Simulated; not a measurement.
# Mg2Cu4O6, BLYP: a self-consistent calculation at fixed positions

Program: an electronic-structure code (development build), plane waves with its own PAW datasets. The cell is strained, with displaced atoms. It was generated, and needn't be a real material.

## Input

Lengths are in Å, energies in eV and positions fractional. Keys for the starting density, mixing and convergence are left out.

```yaml
crystal:
  lattice:
    - [3.951504, -0.017799, -0.053056]
    - [-0.041606, 9.494169, 0.098841]
    - [-0.042312, 0.033722, 3.196074]
  atoms:
    - { symbol: Mg, position: [0.226571, 0.257366, 0.36794] }
    - { symbol: Mg, position: [0.764133, 0.772172, 0.625409] }
    - { symbol: Cu, position: [0.718207, 0.083315, 0.937271] }
    - { symbol: Cu, position: [0.776974, 0.435734, 0.842773] }
    - { symbol: Cu, position: [0.289399, 0.922947, 0.194609] }
    - { symbol: Cu, position: [0.247685, 0.570496, 0.1532] }
    - { symbol: O, position: [0.76797, 0.241835, 0.423919] }
    - { symbol: O, position: [0.213962, 0.740566, 0.489162] }
    - { symbol: O, position: [0.25767, 0.080985, 0.879626] }
    - { symbol: O, position: [0.290392, 0.402562, 0.847534] }
    - { symbol: O, position: [0.736676, 0.909973, 0.175649] }
    - { symbol: O, position: [0.744514, 0.613928, 0.093736] }
kpoints:
  mp_grid: { grid: [5, 2, 6], shift: [0.0, 0.5, 0.0] }
magnetization:
  spin_polarized: false
scf:
  occupations: { method: fermi_dirac }
  lower_state_search: "off"
hamiltonian:
  pseudopotentials: { kind: paw }
  xc: blyp
basis:
  ecutwfc: 420
```

## Result

- Free energy: -33804.8845 eV per cell, -2817.0737 eV per atom (its zero depends on the PAW datasets)
- Energy extrapolated to zero smearing: -33804.7861 eV per cell
- Valence electrons: 132
- k-points at the start of the run: 30
- Spin: not polarised

Electrons near each atom are the smooth valence density's integral over a sphere (radii in Å: Mg 1.40, Cu 1.40, O 0.95). The spheres may overlap, only waves up to 11 Å⁻¹ are summed, and the values aren't ionic charges.

| Atom | Electrons |
|---|---|
| Mg 1 | 9.79 |
| Mg 2 | 9.94 |
| Cu 3 | 19.37 |
| Cu 4 | 18.94 |
| Cu 5 | 19.61 |
| Cu 6 | 19.05 |
| O 7 | 5.69 |
| O 8 | 5.71 |
| O 9 | 5.76 |
| O 10 | 5.74 |
| O 11 | 5.84 |
| O 12 | 5.69 |

Long-wave Fourier components of the smooth valence density, as its integral over the cell times exp(-iG·r), in electrons:

| h k l | d, Å | Re | Im |
|---|---|---|---|
| 0 1 0 | 9.492 | 0.34 | 0.70 |
| 0 2 0 | 4.746 | 20.6 | 0.31 |
| 1 0 0 | 3.950 | -2.67 | 0.32 |
| 1 -1 0 | 3.658 | -19.1 | 2.35 |
| 1 1 0 | 3.636 | 2.87 | 1.22 |
| 0 0 1 | 3.195 | 28.5 | -10.5 |
| 0 3 0 | 3.164 | -5.46 | 0.32 |
| 1 -2 0 | 3.049 | -7.17 | -1.57 |
| 0 1 1 | 3.047 | 14.7 | -12.8 |
| 1 2 0 | 3.024 | -3.85 | -1.17 |
| 0 1 -1 | 3.009 | -14.0 | 4.43 |
| 0 2 1 | 2.676 | 37.1 | -11.2 |
| 0 2 -1 | 2.625 | 41.7 | -9.95 |
| 1 0 -1 | 2.517 | 29.7 | 4.72 |

This state isn't known to be the ground state.
